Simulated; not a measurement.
# Ni6Cr2B4, PBEsol: a self-consistent calculation at fixed positions

Program: an electronic-structure code (development build), plane waves with its own PAW datasets. The cell is a known structure type with other elements put in, at an estimated volume. It was generated, and needn't be a real material.

## Input

Lengths are in Å, energies in eV and positions fractional. Keys for the starting density, mixing and convergence are left out.

```yaml
crystal:
  lattice:
    - [0.0, 2.8375737, 0.0]
    - [4.66540086, -1.41878685, 0.0]
    - [1.59303901, 0.0, -8.12280424]
  atoms:
    - { symbol: Ni, position: [0.21879, 0.43758, 0.74873], spin: 2.0 }
    - { symbol: Ni, position: [0.78121, 0.56242, 0.25127], spin: 2.0 }
    - { symbol: Ni, position: [0.4968, 0.9936, 0.71032], spin: 2.0 }
    - { symbol: Ni, position: [0.5032, 0.0064, 0.28968], spin: 2.0 }
    - { symbol: Ni, position: [0.63894, 0.27788, 0.99695], spin: 2.0 }
    - { symbol: Ni, position: [0.36106, 0.72212, 0.00305], spin: 2.0 }
    - { symbol: Cr, position: [0.13845, 0.2769, 0.47466], spin: 3.0 }
    - { symbol: Cr, position: [0.86155, 0.7231, 0.52534], spin: 3.0 }
    - { symbol: B, position: [0.155, 0.31, 0.1849] }
    - { symbol: B, position: [0.845, 0.69, 0.8151] }
    - { symbol: B, position: [0.0145, 0.029, 0.8881] }
    - { symbol: B, position: [0.9855, 0.971, 0.1119] }
kpoints:
  mp_grid: { grid: [7, 4, 3], shift: [0.0, 0.5, 0.0] }
magnetization:
  spin_polarized: true
scf:
  occupations: { method: gaussian, width: 0.118 }
hamiltonian:
  pseudopotentials: { kind: paw }
  xc: pbesol
basis:
  ecutwfc: 420
```

## Result

- Free energy: -42141.3321 eV per cell, -3511.7777 eV per atom (its zero depends on the PAW datasets)
- Energy extrapolated to zero smearing: -42141.3061 eV per cell
- Valence electrons: 148
- k-points at the start of the run: 42 (the crystal's symmetry wasn't imposed)
- Spin: collinear
- Total spin moment of the cell: about 0.0 μB

Electrons near each atom are the smooth valence density's integral over a sphere (radii in Å: Ni 1.38, Cr 1.40, B 1.15). The spheres may overlap, only waves up to 11 Å⁻¹ are summed, and the values aren't ionic charges. The spin moments are the program's own, from other spheres that don't overlap.

| Atom | Electrons | Spin moment, μB |
|---|---|---|
| Ni 1 | 18.50 | -0.08 |
| Ni 2 | 18.50 | 0.08 |
| Ni 3 | 18.40 | -0.06 |
| Ni 4 | 18.40 | 0.06 |
| Ni 5 | 18.59 | 0.00 |
| Ni 6 | 18.59 | 0.00 |
| Cr 7 | 13.68 | 1.97 |
| Cr 8 | 13.68 | -1.97 |
| B 9 | 3.35 | -0.01 |
| B 10 | 3.35 | 0.01 |
| B 11 | 3.39 | 0.00 |
| B 12 | 3.39 | 0.00 |

Long-wave Fourier components of the smooth valence density, as its integral over the cell times exp(-iG·r), in electrons:

| h k l | d, Å | Re | Im |
|---|---|---|---|
| 0 0 1 | 8.123 | 5.94 | 0.00 |
| 0 1 0 | 4.578 | -4.44 | 0.00 |
| 0 1 1 | 4.364 | -1.92 | 0.00 |
| 0 0 2 | 4.061 | -7.94 | 0.00 |
| 0 1 -1 | 3.696 | -11.4 | 0.00 |
| 0 1 2 | 3.378 | 0.57 | 0.00 |
| 0 1 -2 | 2.784 | -10.8 | 0.00 |
| 1 0 0 | 2.710 | -22.5 | 0.00 |
| 1 -1 0 | 2.710 | -22.5 | 0.00 |
| 0 0 3 | 2.708 | 25.1 | 0.00 |
| 1 0 1 | 2.616 | 2.63 | 0.00 |
| 1 -1 -1 | 2.616 | 2.63 | 0.00 |
| 0 1 3 | 2.556 | 0.26 | 0.00 |
| 1 0 -1 | 2.528 | -39.4 | 0.00 |

This state isn't known to be the ground state.
